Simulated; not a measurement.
# V2O2, r2SCAN +U: a self-consistent calculation at fixed positions

Program: an electronic-structure code (development build), plane waves with its own PAW datasets. The cell is a known structure type with other elements put in, at an estimated volume. It was generated, and needn't be a real material.

## Input

Lengths are in Å, energies in eV and positions fractional. Keys for the starting density, mixing and convergence are left out.

```yaml
crystal:
  lattice:
    - [4.36030234, 2.18015117, 2.18015117]
    - [2.18015117, 4.36030234, 2.18015117]
    - [2.18015117, 2.18015117, 4.36030234]
  atoms:
    - { symbol: V, position: [0.0, 0.0, 0.0], spin: 3.0 }
    - { symbol: V, position: [0.5, 0.5, 0.5], spin: -3.0 }
    - { symbol: O, position: [0.25, 0.25, 0.25] }
    - { symbol: O, position: [0.75, 0.75, 0.75] }
kpoints:
  mp_grid: { grid: [7, 7, 7], shift: [0.5, 0.5, 0.5] }
magnetization:
  spin_polarized: true
scf:
  occupations: { method: fermi_dirac, width: 0.0205 }
hamiltonian:
  pseudopotentials: { kind: paw }
  xc: r2scan
  hubbard:
    projectors: all-electron-ortho-atomic
    sites: [{ species: V, l: d, u_eff: 3.77 }]
basis:
  ecutwfc: 500
```

## Result

- Free energy: -6972.3006 eV per cell, -1743.0751 eV per atom (its zero depends on the PAW datasets)
- Energy extrapolated to zero smearing: -6972.3006 eV per cell
- Valence electrons: 38
- k-points at the start of the run: 44
- Spin: collinear
- Total spin moment of the cell: about 0.0 μB

Electrons near each atom are the smooth valence density's integral over a sphere (radii in Å: V 1.40, O 0.95). The spheres may overlap, only waves up to 11 Å⁻¹ are summed, and the values aren't ionic charges. The spin moments are the program's own, from other spheres that don't overlap.

| Atom | Electrons | Spin moment, μB |
|---|---|---|
| V 1 | 12.25 | 2.31 |
| V 2 | 12.25 | -2.31 |
| O 3 | 5.81 | 0.00 |
| O 4 | 5.81 | 0.00 |

Long-wave Fourier components of the smooth valence density, as its integral over the cell times exp(-iG·r), in electrons:

| h k l | d, Å | Re | Im |
|---|---|---|---|
| 0 1 1 | 2.517 | 6.75 | 0.00 |
| 1 0 1 | 2.517 | 6.75 | 0.00 |
| 2 2 2 | 2.517 | 6.76 | 0.00 |
| 1 1 0 | 2.517 | 6.75 | 0.00 |
| 1 1 2 | 2.180 | 19.6 | 0.00 |
| 1 2 1 | 2.180 | 19.6 | 0.00 |
| 2 1 1 | 2.180 | 19.6 | 0.00 |
| 0 1 -1 | 1.542 | 11.9 | 0.00 |
| 1 0 -1 | 1.542 | 11.9 | 0.00 |
| 1 -1 0 | 1.542 | 11.9 | 0.00 |
| 2 3 3 | 1.542 | 11.9 | 0.00 |
| 3 2 3 | 1.542 | 11.9 | 0.00 |
| 3 3 2 | 1.542 | 11.9 | 0.00 |
| 3 3 4 | 1.315 | 3.18 | 0.00 |

This state isn't known to be the ground state.
